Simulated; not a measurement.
# Cr2Mn4O8, a composed functional +U: a self-consistent calculation at fixed positions

Program: an electronic-structure code (development build), plane waves with its own PAW datasets. The cell is a known structure type with other elements put in, at an estimated volume. It was generated, and needn't be a real material.

## Input

Lengths are in Å, energies in eV and positions fractional. Keys for the starting density, mixing and convergence are left out.

```yaml
crystal:
  lattice:
    - [0.0, 5.63322931, 0.0]
    - [5.63322931, 0.0, 0.0]
    - [2.81661515, 2.81661515, -4.56599517]
  atoms:
    - { symbol: Cr, position: [0.0, 0.0, 0.0] }
    - { symbol: Cr, position: [0.75, 0.25, 0.5] }
    - { symbol: Mn, position: [0.875, 0.625, 0.75] }
    - { symbol: Mn, position: [0.375, 0.625, 0.25] }
    - { symbol: Mn, position: [0.375, 0.625, 0.75] }
    - { symbol: Mn, position: [0.375, 0.125, 0.25] }
    - { symbol: O, position: [0.624, 0.377, 0.246] }
    - { symbol: O, position: [0.127, 0.38, 0.746] }
    - { symbol: O, position: [0.13, 0.377, 0.246] }
    - { symbol: O, position: [0.127, 0.874, 0.746] }
    - { symbol: O, position: [0.126, 0.873, 0.254] }
    - { symbol: O, position: [0.623, 0.376, 0.754] }
    - { symbol: O, position: [0.62, 0.873, 0.254] }
    - { symbol: O, position: [0.623, 0.87, 0.754] }
kpoints:
  mp_grid: { grid: [4, 4, 4], shift: [0.0, 0.0, 0.0] }
magnetization:
  spin_polarized: false
scf:
  occupations: { method: fermi_dirac, width: 0.0636 }
  lower_state_search: "off"
hamiltonian:
  pseudopotentials: { kind: paw }
  xc: { exchange: { rpbe: 0.19, pbe: 0.81 }, correlation: lda }
  hubbard:
    projectors: all-electron-ortho-atomic
    sites:
      - { species: Cr, l: d, u_eff: 3.41 }
      - { species: Mn, l: d, u_eff: 2.52 }
basis:
  ecutwfc: 420
```

## Result

- Free energy: -27100.9754 eV per cell, -1935.7840 eV per atom (its zero depends on the PAW datasets)
- Energy extrapolated to zero smearing: -27100.9246 eV per cell
- Valence electrons: 136
- k-points at the start of the run: 13
- Spin: not polarised

Electrons near each atom are the smooth valence density's integral over a sphere (radii in Å: Cr 1.40, Mn 1.40, O 0.95). The spheres may overlap, only waves up to 11 Å⁻¹ are summed, and the values aren't ionic charges.

| Atom | Electrons |
|---|---|
| Cr 1 | 14.56 |
| Cr 2 | 14.56 |
| Mn 3 | 14.95 |
| Mn 4 | 14.95 |
| Mn 5 | 14.95 |
| Mn 6 | 14.95 |
| O 7 | 5.79 |
| O 8 | 5.79 |
| O 9 | 5.79 |
| O 10 | 5.79 |
| O 11 | 5.79 |
| O 12 | 5.79 |
| O 13 | 5.79 |
| O 14 | 5.79 |

Eigenvalues of the Hubbard occupation matrices (for one spin):

- Cr 1 3d: 0.21 0.24 0.24 0.62 0.93
- Cr 2 3d: 0.21 0.24 0.24 0.62 0.93
- Mn 3 3d: 0.15 0.27 0.42 0.96 0.97
- Mn 4 3d: 0.15 0.27 0.42 0.96 0.97
- Mn 5 3d: 0.15 0.27 0.42 0.96 0.97
- Mn 6 3d: 0.15 0.27 0.42 0.96 0.97

Long-wave Fourier components of the smooth valence density, as its integral over the cell times exp(-iG·r), in electrons:

| h k l | d, Å | Re | Im |
|---|---|---|---|
| 0 1 0 | 4.794 | -6.85 | 6.85 |
| 0 1 1 | 4.794 | -6.85 | -6.85 |
| 1 0 0 | 4.794 | -6.85 | -6.85 |
| 1 0 1 | 4.794 | -6.85 | 6.85 |
| 1 1 0 | 3.002 | 18.7 | 0.00 |
| 1 1 2 | 3.002 | 18.7 | 0.00 |
| 1 -1 1 | 3.002 | 18.7 | 0.00 |
| 1 -1 -1 | 3.002 | 18.7 | 0.00 |
| 0 2 1 | 2.817 | 17.7 | 0.00 |
| 2 0 1 | 2.817 | 17.7 | 0.00 |
| 0 1 2 | 2.678 | 22.1 | -22.1 |
| 0 1 -1 | 2.678 | 22.1 | 22.1 |
| 1 0 2 | 2.678 | 22.1 | 22.1 |
| 1 0 -1 | 2.678 | 22.1 | -22.1 |

This state isn't known to be the ground state.
